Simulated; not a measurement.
# O7Be4Te, PBEsol: a self-consistent calculation at fixed positions

Program: an electronic-structure code (development build), plane waves with its own PAW datasets. The cell is a known structure type with other elements put in, at an estimated volume, with no exact symmetry. It was generated, and needn't be a real material.

## Input

Lengths are in Å, energies in eV and positions fractional. Keys for the starting density, mixing and convergence are left out.

```yaml
crystal:
  lattice:
    - [0.00329441, 3.86090715, 3.86631402]
    - [3.85758007, 0.00335282, 3.86625562]
    - [3.85995882, 3.86322848, 0.00097308]
  atoms:
    - { symbol: O, position: [0.763387, 0.738217, 0.751188] }
    - { symbol: O, position: [0.741882, 0.268412, 0.240285] }
    - { symbol: O, position: [0.762967, 0.248486, 0.741096] }
    - { symbol: O, position: [0.238595, 0.744327, 0.742575] }
    - { symbol: O, position: [0.257105, 0.747599, 0.259427] }
    - { symbol: O, position: [0.73871, 0.743214, 0.248453] }
    - { symbol: O, position: [0.25997, 0.23793, 0.752048] }
    - { symbol: Be, position: [0.630491, 0.626796, 0.622614] }
    - { symbol: Be, position: [0.127987, 0.615079, 0.615093] }
    - { symbol: Be, position: [0.62625, 0.631039, 0.122725] }
    - { symbol: Be, position: [0.633021, 0.11354, 0.639578] }
    - { symbol: Te, position: [0.990812, 0.009352, 0.001186] }
kpoints:
  mp_grid: { grid: [4, 4, 4], shift: [0.0, 0.0, 0.0] }
magnetization:
  spin_polarized: false
scf:
  occupations: { method: fermi_dirac, width: 0.029 }
  lower_state_search: "off"
hamiltonian:
  pseudopotentials: { kind: paw }
  xc: pbesol
basis:
  ecutwfc: 420
```

## Result

- Free energy: -11196.9498 eV per cell, -933.0792 eV per atom (its zero depends on the PAW datasets)
- Energy extrapolated to zero smearing: -11196.9498 eV per cell
- Valence electrons: 66
- k-points at the start of the run: 36
- Spin: not polarised

Electrons near each atom are the smooth valence density's integral over a sphere (radii in Å: O 0.95, Be 1.31, Te 1.40). The spheres may overlap, only waves up to 11 Å⁻¹ are summed, and the values aren't ionic charges.

| Atom | Electrons |
|---|---|
| O 1 | 5.90 |
| O 2 | 5.81 |
| O 3 | 5.86 |
| O 4 | 5.77 |
| O 5 | 5.81 |
| O 6 | 5.82 |
| O 7 | 5.83 |
| Be 8 | 3.79 |
| Be 9 | 4.52 |
| Be 10 | 4.70 |
| Be 11 | 3.85 |
| Te 12 | 15.01 |

Long-wave Fourier components of the smooth valence density, as the integral over the cell of the density times exp(-iG·r), in electrons:

| h k l | d, Å | Re | Im |
|---|---|---|---|
| 1 1 1 | 4.461 | 8.40 | -6.89 |
| 0 0 1 | 4.460 | 10.0 | 6.63 |
| 1 0 0 | 4.456 | 10.5 | 7.33 |
| 0 1 0 | 4.456 | 9.32 | 6.14 |
| 1 1 0 | 3.866 | 15.7 | -0.92 |
| 1 0 1 | 3.860 | 15.6 | 2.93 |
| 0 1 1 | 3.857 | 15.9 | -0.50 |
| 2 1 1 | 2.732 | 4.10 | 1.48 |
| 0 1 -1 | 2.731 | 4.05 | -1.59 |
| 1 2 1 | 2.731 | 4.31 | -1.94 |
| 1 1 2 | 2.731 | 4.22 | -0.35 |
| 1 0 -1 | 2.730 | 4.07 | -0.35 |
| 1 -1 0 | 2.727 | 4.08 | -0.30 |
| 2 2 1 | 2.331 | 7.25 | 3.41 |

This state isn't known to be the ground state.
